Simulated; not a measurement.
# Fe2O12Te2Ti4, PBE +U: a self-consistent calculation at fixed positions

Program: an electronic-structure code (development build), plane waves with its own PAW datasets. The cell is a known structure type with other elements put in, at an estimated volume. It was generated, and needn't be a real material.

## Input

Lengths are in Å, energies in eV and positions fractional. Keys for the starting density, mixing and convergence are left out.

```yaml
crystal:
  lattice:
    - [2.48669383, 7.4600805, -3.84442699]
    - [4.97338667, 0.0, 0.0]
    - [-2.48669383, 2.48669284, 3.84442699]
  atoms:
    - { symbol: Fe, position: [0.0, 0.0, 0.0] }
    - { symbol: Fe, position: [0.5, 0.0, 0.5] }
    - { symbol: O, position: [0.122, 0.263, 0.122] }
    - { symbol: O, position: [0.622, 0.263, 0.622] }
    - { symbol: O, position: [0.1315, 0.756, 0.1315] }
    - { symbol: O, position: [0.6315, 0.756, 0.6315] }
    - { symbol: O, position: [0.378, 0.737, 0.378] }
    - { symbol: O, position: [0.878, 0.737, 0.878] }
    - { symbol: O, position: [0.3685, 0.244, 0.3685] }
    - { symbol: O, position: [0.8685, 0.244, 0.8685] }
    - { symbol: Te, position: [0.25, 0.5, 0.25] }
    - { symbol: Te, position: [0.75, 0.5, 0.75] }
    - { symbol: O, position: [0.3595, 0.281, 0.9215] }
    - { symbol: O, position: [0.8595, 0.281, 0.4215] }
    - { symbol: O, position: [0.1405, 0.719, 0.5785] }
    - { symbol: O, position: [0.6405, 0.719, 0.0785] }
    - { symbol: Ti, position: [0.125, 0.25, 0.625] }
    - { symbol: Ti, position: [0.625, 0.25, 0.125] }
    - { symbol: Ti, position: [0.375, 0.75, 0.875] }
    - { symbol: Ti, position: [0.875, 0.75, 0.375] }
kpoints:
  mp_grid: { grid: [2, 4, 4], shift: [0.0, 0.0, 0.5] }
magnetization:
  spin_polarized: true
scf:
  occupations: { method: cold, width: 0.0857 }
hamiltonian:
  pseudopotentials: { kind: paw }
  xc: pbe
  hubbard:
    projectors: all-electron-ortho-atomic
    sites:
      - { species: Fe, l: d, u: 2.21, j: 0.77 }
      - { species: Ti, l: d, u: 5.85, j: 0.54 }
basis:
  ecutwfc: 420
```

## Result

- Free energy: -39697.4061 eV per cell, -1984.8703 eV per atom (its zero depends on the PAW datasets)
- Energy extrapolated to zero smearing: -39697.4061 eV per cell
- Valence electrons: 184
- k-points at the start of the run: 16 (the crystal's symmetry wasn't imposed)
- Spin: collinear
- Total spin moment of the cell: about 0.0 μB

Electrons near each atom are the smooth valence density's integral over a sphere (radii in Å: Fe 1.40, O 0.95, Te 1.40, Ti 1.40). The spheres may overlap, only waves up to 11 Å⁻¹ are summed, and the values aren't ionic charges. The spin moments are the program's own, from other spheres that don't overlap.

| Atom | Electrons | Spin moment, μB |
|---|---|---|
| Fe 1 | 17.67 | 0.00 |
| Fe 2 | 17.67 | 0.00 |
| O 3 | 6.07 | 0.00 |
| O 4 | 6.07 | 0.00 |
| O 5 | 6.07 | 0.00 |
| O 6 | 6.07 | 0.00 |
| O 7 | 6.07 | 0.00 |
| O 8 | 6.07 | 0.00 |
| O 9 | 6.07 | 0.00 |
| O 10 | 6.07 | 0.00 |
| Te 11 | 18.54 | 0.00 |
| Te 12 | 18.54 | 0.00 |
| O 13 | 6.04 | -0.01 |
| O 14 | 6.04 | 0.01 |
| O 15 | 6.04 | 0.01 |
| O 16 | 6.04 | -0.01 |
| Ti 17 | 10.52 | -1.62 |
| Ti 18 | 10.52 | -1.62 |
| Ti 19 | 10.52 | 1.62 |
| Ti 20 | 10.52 | 1.62 |

Long-wave Fourier components of the smooth valence density, as its integral over the cell times exp(-iG·r), in electrons:

| h k l | d, Å | Re | Im |
|---|---|---|---|
| 1 1 -1 | 4.176 | -1.63 | 0.00 |
| 2 0 0 | 4.176 | -1.61 | 0.00 |
| 0 1 0 | 4.176 | -1.63 | 0.00 |
| 1 0 1 | 4.176 | -1.61 | 0.00 |
| 1 0 -1 | 3.844 | 35.5 | 0.00 |
| 1 -1 1 | 3.517 | 32.4 | 0.00 |
| 2 1 0 | 3.517 | 32.5 | 0.00 |
| 3 1 -1 | 2.595 | 47.7 | 0.00 |
| 0 1 -2 | 2.595 | 47.7 | 0.00 |
| 2 -1 0 | 2.595 | 47.7 | 0.00 |
| 1 1 1 | 2.595 | 47.7 | 0.00 |
| 1 2 -1 | 2.487 | 45.1 | 0.00 |
| 3 0 1 | 2.487 | 45.3 | 0.00 |
| 2 1 -2 | 2.278 | 12.3 | 0.00 |

A later search on this cell and these settings reached a state 1.3 meV per atom lower, so the state above isn't the ground state.
